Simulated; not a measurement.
# Yb3AuIn3Ga2, PBE: a self-consistent calculation at fixed positions

Program: an electronic-structure code (development build), plane waves with its own PAW datasets. The cell is a slab in vacuum. It was generated, and needn't be a real material.

## Input

Lengths are in Å, energies in eV and positions fractional. Keys for the starting density, mixing and convergence are left out.

```yaml
crystal:
  lattice:
    - [7.444927, 0.0, 0.0]
    - [-3.855867, 11.420842, 0.0]
    - [0.0, 0.0, 10.541829]
  atoms:
    - { symbol: Yb, position: [0.345282, 0.82383, 0.19843] }
    - { symbol: Yb, position: [0.388794, 0.270578, 0.192328] }
    - { symbol: Yb, position: [0.926799, 0.279064, 0.093063] }
    - { symbol: Au, position: [0.859045, 0.780174, 0.16964] }
    - { symbol: In, position: [0.713451, 0.94156, 0.027829] }
    - { symbol: In, position: [0.162601, 0.033774, 0.144389] }
    - { symbol: In, position: [0.940488, 0.538519, 0.144664] }
    - { symbol: Ga, position: [0.270339, 0.514669, 0.094964] }
    - { symbol: Ga, position: [0.503157, 0.060658, 0.197933] }
kpoints:
  mp_grid: { grid: [3, 2, 1], shift: [0.5, 0.5, 0.0] }
magnetization:
  spin_polarized: false
scf:
  occupations: { method: fermi_dirac }
  lower_state_search: "off"
hamiltonian:
  pseudopotentials: { kind: paw }
  xc: pbe
basis:
  ecutwfc: 420
```

## Result

- Free energy: -78888.7363 eV per cell, -8765.4151 eV per atom (its zero depends on the PAW datasets)
- Energy extrapolated to zero smearing: -78888.5275 eV per cell
- Valence electrons: 156
- k-points at the start of the run: 3
- Spin: not polarised

Electrons near each atom are the smooth valence density's integral over a sphere (radii in Å: Yb 1.40, Au 1.40, In 1.40, Ga 1.40). The spheres may overlap, only waves up to 11 Å⁻¹ are summed, and the values aren't ionic charges.

| Atom | Electrons |
|---|---|
| Yb 1 | 21.98 |
| Yb 2 | 21.99 |
| Yb 3 | 21.94 |
| Au 4 | 17.67 |
| In 5 | 11.32 |
| In 6 | 11.49 |
| In 7 | 11.38 |
| Ga 8 | 11.73 |
| Ga 9 | 12.02 |

Long-wave Fourier components of the smooth valence density, as its integral over the cell times exp(-iG·r), in electrons:

| h k l | d, Å | Re | Im |
|---|---|---|---|
| 0 1 0 | 11.421 | 17.5 | -5.59 |
| 0 0 1 | 10.542 | 85.2 | -112 |
| 0 1 1 | 7.746 | 3.44 | -20.8 |
| 0 1 -1 | 7.746 | 6.32 | 5.92 |
| 1 -1 0 | 7.103 | -14.1 | 1.47 |
| 1 0 0 | 7.054 | 2.20 | -15.1 |
| 1 -1 1 | 5.890 | -22.1 | 26.7 |
| 1 -1 -1 | 5.890 | 7.90 | 5.83 |
| 1 0 1 | 5.862 | -7.69 | 7.60 |
| 1 0 -1 | 5.862 | 35.0 | -5.06 |
| 0 2 0 | 5.710 | -19.9 | 23.1 |
| 1 -2 0 | 5.354 | -0.53 | -2.24 |
| 1 1 0 | 5.292 | -27.2 | 4.88 |
| 0 0 2 | 5.271 | -32.6 | -101 |

This state isn't known to be the ground state.
